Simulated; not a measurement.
# Cs2Er2Zn2Te5Se, PBE: a self-consistent calculation at fixed positions

Program: an electronic-structure code (development build), plane waves with its own PAW datasets. The cell is a crystal's, with a point defect. It was generated, and needn't be a real material.

## Input

Lengths are in Å, energies in eV and positions fractional. Keys for the starting density, mixing and convergence are left out.

```yaml
crystal:
  lattice:
    - [4.296374, 0.019758, 0.032322]
    - [2.110338, -8.248929, 0.008337]
    - [-0.085497, -0.010803, -11.391593]
  atoms:
    - { symbol: Cs, position: [0.729903, 0.514993, 0.783649] }
    - { symbol: Cs, position: [0.300983, 0.492132, 0.25204] }
    - { symbol: Er, position: [0.039353, 0.026041, 0.992769] }
    - { symbol: Er, position: [0.02671, 0.003276, 0.492185] }
    - { symbol: Zn, position: [0.449294, 0.079803, 0.761622] }
    - { symbol: Zn, position: [0.51996, 0.944933, 0.291445] }
    - { symbol: Te, position: [0.433395, 0.249222, 0.94726] }
    - { symbol: Te, position: [0.599871, 0.782481, 0.423441] }
    - { symbol: Te, position: [0.641448, 0.719248, 0.034042] }
    - { symbol: Te, position: [0.342375, 0.244822, 0.572922] }
    - { symbol: Te, position: [0.047786, 0.916311, 0.757062] }
    - { symbol: Se, position: [0.968329, 0.094534, 0.235184] }
kpoints:
  mp_grid: { grid: [4, 2, 2], shift: [0.5, 0.0, 0.5] }
magnetization:
  spin_polarized: false
scf:
  occupations: { method: fermi_dirac, width: 0.0225 }
  lower_state_search: "off"
hamiltonian:
  pseudopotentials: { kind: paw }
  xc: pbe
basis:
  ecutwfc: 420
```

## Result

- Free energy: -82528.4663 eV per cell, -6877.3722 eV per atom (its zero depends on the PAW datasets)
- Energy extrapolated to zero smearing: -82528.4022 eV per cell
- Valence electrons: 182
- k-points at the start of the run: 8
- Spin: not polarised

Electrons near each atom are the smooth valence density's integral over a sphere (radii in Å: Cs 1.40, Er 1.40, Zn 1.40, Te 1.40, Se 1.40). The spheres may overlap, only waves up to 11 Å⁻¹ are summed, and the values aren't ionic charges.

| Atom | Electrons |
|---|---|
| Cs 1 | 6.71 |
| Cs 2 | 6.69 |
| Er 3 | 20.05 |
| Er 4 | 20.05 |
| Zn 5 | 11.52 |
| Zn 6 | 11.87 |
| Te 7 | 14.31 |
| Te 8 | 14.65 |
| Te 9 | 14.09 |
| Te 10 | 14.22 |
| Te 11 | 14.33 |
| Se 12 | 15.08 |

Long-wave Fourier components of the smooth valence density, as its integral over the cell times exp(-iG·r), in electrons:

| h k l | d, Å | Re | Im |
|---|---|---|---|
| 0 0 1 | 11.391 | 3.80 | 1.39 |
| 0 1 0 | 8.258 | 72.1 | -6.63 |
| 0 1 1 | 6.692 | 5.57 | -4.48 |
| 0 1 -1 | 6.680 | -20.5 | -3.07 |
| 0 0 2 | 5.695 | 17.9 | 14.8 |
| 0 1 2 | 4.692 | -3.40 | 8.97 |
| 0 1 -2 | 4.685 | 16.9 | -8.57 |
| 1 0 0 | 4.167 | 2.15 | -8.24 |
| 1 1 0 | 4.148 | 7.17 | -13.1 |
| 0 2 0 | 4.129 | 20.6 | -11.0 |
| 1 0 -1 | 3.932 | -12.2 | 7.11 |
| 1 1 -1 | 3.916 | 20.5 | 0.93 |
| 1 0 1 | 3.894 | 12.0 | 5.32 |
| 0 2 1 | 3.884 | -7.13 | -18.2 |

This state isn't known to be the ground state.
